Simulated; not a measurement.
# Ge2O8Cd2Li4, a composed functional: a self-consistent calculation at fixed positions

Program: an electronic-structure code (development build), plane waves with its own PAW datasets. The cell is strained, with displaced atoms. It was generated, and needn't be a real material.

## Input

Lengths are in Å, energies in eV and positions fractional. Keys for the starting density, mixing and convergence are left out.

```yaml
crystal:
  lattice:
    - [6.375152, -0.142085, 0.169782]
    - [-0.117049, 5.635747, 0.088003]
    - [0.131172, 0.082533, 5.313456]
  atoms:
    - { symbol: Ge, position: [0.519669, 0.158843, 0.995952] }
    - { symbol: Ge, position: [0.009111, 0.811071, 0.484252] }
    - { symbol: O, position: [0.512228, 0.196837, 0.380879] }
    - { symbol: O, position: [0.040016, 0.811301, 0.856744] }
    - { symbol: O, position: [0.291974, 0.327379, 0.89567] }
    - { symbol: O, position: [0.196259, 0.675668, 0.419054] }
    - { symbol: O, position: [0.699029, 0.364138, 0.883052] }
    - { symbol: O, position: [0.754451, 0.674131, 0.351184] }
    - { symbol: Cd, position: [0.002594, 0.163295, 0.973852] }
    - { symbol: Cd, position: [0.49105, 0.784841, 0.447656] }
    - { symbol: Li, position: [0.282416, 0.330219, 0.514502] }
    - { symbol: Li, position: [0.22886, 0.675951, 0.018538] }
    - { symbol: Li, position: [0.773423, 0.326565, 0.557153] }
    - { symbol: Li, position: [0.762688, 0.668394, 0.03905] }
    - { symbol: O, position: [0.98383, 0.142478, 0.427522] }
    - { symbol: O, position: [0.479879, 0.820322, 0.921173] }
kpoints:
  mp_grid: { grid: [3, 3, 4], shift: [0.0, 0.0, 0.0] }
magnetization:
  spin_polarized: false
scf:
  occupations: { method: fermi_dirac, width: 0.1114 }
  lower_state_search: "off"
hamiltonian:
  pseudopotentials: { kind: paw }
  xc: { exchange: r2scan, correlation: pbesol }
basis:
  ecutwfc: 500
```

## Result

- Free energy: -30555.9002 eV per cell, -1909.7438 eV per atom (its zero depends on the PAW datasets)
- Energy extrapolated to zero smearing: -30555.9002 eV per cell
- Valence electrons: 128
- k-points at the start of the run: 19
- Spin: not polarised

Electrons near each atom are the smooth valence density's integral over a sphere (radii in Å: Ge 1.40, O 0.95, Cd 1.40, Li 1.40). The spheres may overlap, only waves up to 11 Å⁻¹ are summed, and the values aren't ionic charges.

| Atom | Electrons |
|---|---|
| Ge 1 | 14.07 |
| Ge 2 | 15.03 |
| O 3 | 5.65 |
| O 4 | 5.73 |
| O 5 | 5.75 |
| O 6 | 6.15 |
| O 7 | 5.85 |
| O 8 | 5.83 |
| Cd 9 | 18.83 |
| Cd 10 | 19.18 |
| Li 11 | 3.54 |
| Li 12 | 4.24 |
| Li 13 | 3.87 |
| Li 14 | 4.19 |
| O 15 | 5.67 |
| O 16 | 5.63 |

Long-wave Fourier components of the smooth valence density, as the integral over the cell of the density times exp(-iG·r), in electrons:

| h k l | d, Å | Re | Im |
|---|---|---|---|
| 1 0 0 | 6.364 | -0.98 | -1.33 |
| 0 1 0 | 5.630 | 17.7 | 4.48 |
| 0 0 1 | 5.306 | 0.54 | -2.68 |
| 1 -1 0 | 4.312 | 0.94 | 2.90 |
| 1 0 1 | 4.184 | 6.21 | 7.58 |
| 1 1 0 | 4.127 | 9.06 | -5.47 |
| 1 0 -1 | 3.974 | 0.30 | -4.92 |
| 0 1 1 | 3.926 | 14.4 | -38.6 |
| 0 1 -1 | 3.799 | -5.42 | -36.5 |
| 1 -1 1 | 3.364 | 4.93 | 0.03 |
| 1 1 1 | 3.353 | -2.50 | 4.50 |
| 1 -1 -1 | 3.330 | -0.87 | -1.92 |
| 2 0 0 | 3.182 | 41.1 | -5.25 |
| 1 1 -1 | 3.170 | 0.63 | -6.87 |

This state isn't known to be the ground state.
